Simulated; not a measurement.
# Rb4Si4H8, a composed functional: a self-consistent calculation at fixed positions

Program: an electronic-structure code (development build), plane waves with its own PAW datasets. The cell is a known structure type with other elements put in, at an estimated volume, with no exact symmetry. It was generated, and needn't be a real material.

## Input

Lengths are in Å, energies in eV and positions fractional. Keys for the starting density, mixing and convergence are left out.

```yaml
crystal:
  lattice:
    - [7.34999277, -0.00117942, -0.00689321]
    - [-0.00070906, 4.37372956, -0.00279797]
    - [-0.00882802, -0.00595652, 9.32000446]
  atoms:
    - { symbol: Rb, position: [0.386369, 0.261795, 0.167496] }
    - { symbol: Rb, position: [0.105551, 0.73047, 0.673548] }
    - { symbol: Rb, position: [0.89013, 0.247851, 0.324563] }
    - { symbol: Rb, position: [0.611239, 0.762715, 0.833105] }
    - { symbol: Si, position: [0.438947, 0.25772, 0.526024] }
    - { symbol: Si, position: [0.056415, 0.754206, 0.033258] }
    - { symbol: Si, position: [0.930995, 0.247422, 0.958566] }
    - { symbol: Si, position: [0.569395, 0.75163, 0.474999] }
    - { symbol: H, position: [0.207848, 0.246718, 0.488394] }
    - { symbol: H, position: [0.281694, 0.762239, 0.983346] }
    - { symbol: H, position: [0.708976, 0.224702, 0.022883] }
    - { symbol: H, position: [0.781266, 0.751563, 0.520972] }
    - { symbol: H, position: [0.116066, 0.753538, 0.201205] }
    - { symbol: H, position: [0.401762, 0.239577, 0.694545] }
    - { symbol: H, position: [0.601226, 0.7551, 0.295503] }
    - { symbol: H, position: [0.908743, 0.24739, 0.780668] }
kpoints:
  mp_grid: { grid: [3, 4, 2], shift: [0.5, 0.5, 0.5] }
magnetization:
  spin_polarized: false
scf:
  occupations: { method: gaussian, width: 0.0714 }
  lower_state_search: "off"
hamiltonian:
  pseudopotentials: { kind: paw }
  xc: { exchange: r2scan, correlation: pbe }
basis:
  ecutwfc: 500
```

## Result

- Free energy: -15793.4526 eV per cell, -987.0908 eV per atom (its zero depends on the PAW datasets)
- Energy extrapolated to zero smearing: -15793.4371 eV per cell
- Valence electrons: 60
- k-points at the start of the run: 12
- Spin: not polarised

Electrons near each atom are the smooth valence density's integral over a sphere (radii in Å: Rb 1.40, Si 1.40, H 0.66). The spheres may overlap, only waves up to 11 Å⁻¹ are summed, and the values aren't ionic charges.

| Atom | Electrons |
|---|---|
| Rb 1 | 7.50 |
| Rb 2 | 7.50 |
| Rb 3 | 7.49 |
| Rb 4 | 7.50 |
| Si 5 | 3.49 |
| Si 6 | 3.44 |
| Si 7 | 3.41 |
| Si 8 | 3.51 |
| H 9 | 0.64 |
| H 10 | 0.65 |
| H 11 | 0.64 |
| H 12 | 0.68 |
| H 13 | 0.68 |
| H 14 | 0.69 |
| H 15 | 0.65 |
| H 16 | 0.65 |

Long-wave Fourier components of the smooth valence density, as its integral over the cell times exp(-iG·r), in electrons:

| h k l | d, Å | Re | Im |
|---|---|---|---|
| 0 0 1 | 9.320 | 0.41 | 0.17 |
| 1 0 0 | 7.350 | 0.33 | 0.40 |
| 1 0 -1 | 5.777 | 0.54 | -0.35 |
| 1 0 1 | 5.766 | 0.05 | 0.21 |
| 0 0 2 | 4.660 | -4.08 | -0.42 |
| 0 1 0 | 4.374 | -0.24 | -0.07 |
| 0 1 -1 | 3.961 | 15.8 | 0.20 |
| 0 1 1 | 3.958 | -14.5 | 0.32 |
| 1 0 -2 | 3.939 | 12.1 | 0.09 |
| 1 0 2 | 3.932 | -14.1 | -0.01 |
| 1 -1 0 | 3.759 | -0.12 | 1.10 |
| 1 1 0 | 3.758 | -0.75 | 1.00 |
| 2 0 0 | 3.675 | 6.75 | -0.11 |
| 1 1 -1 | 3.488 | 0.14 | 1.24 |

This state isn't known to be the ground state.
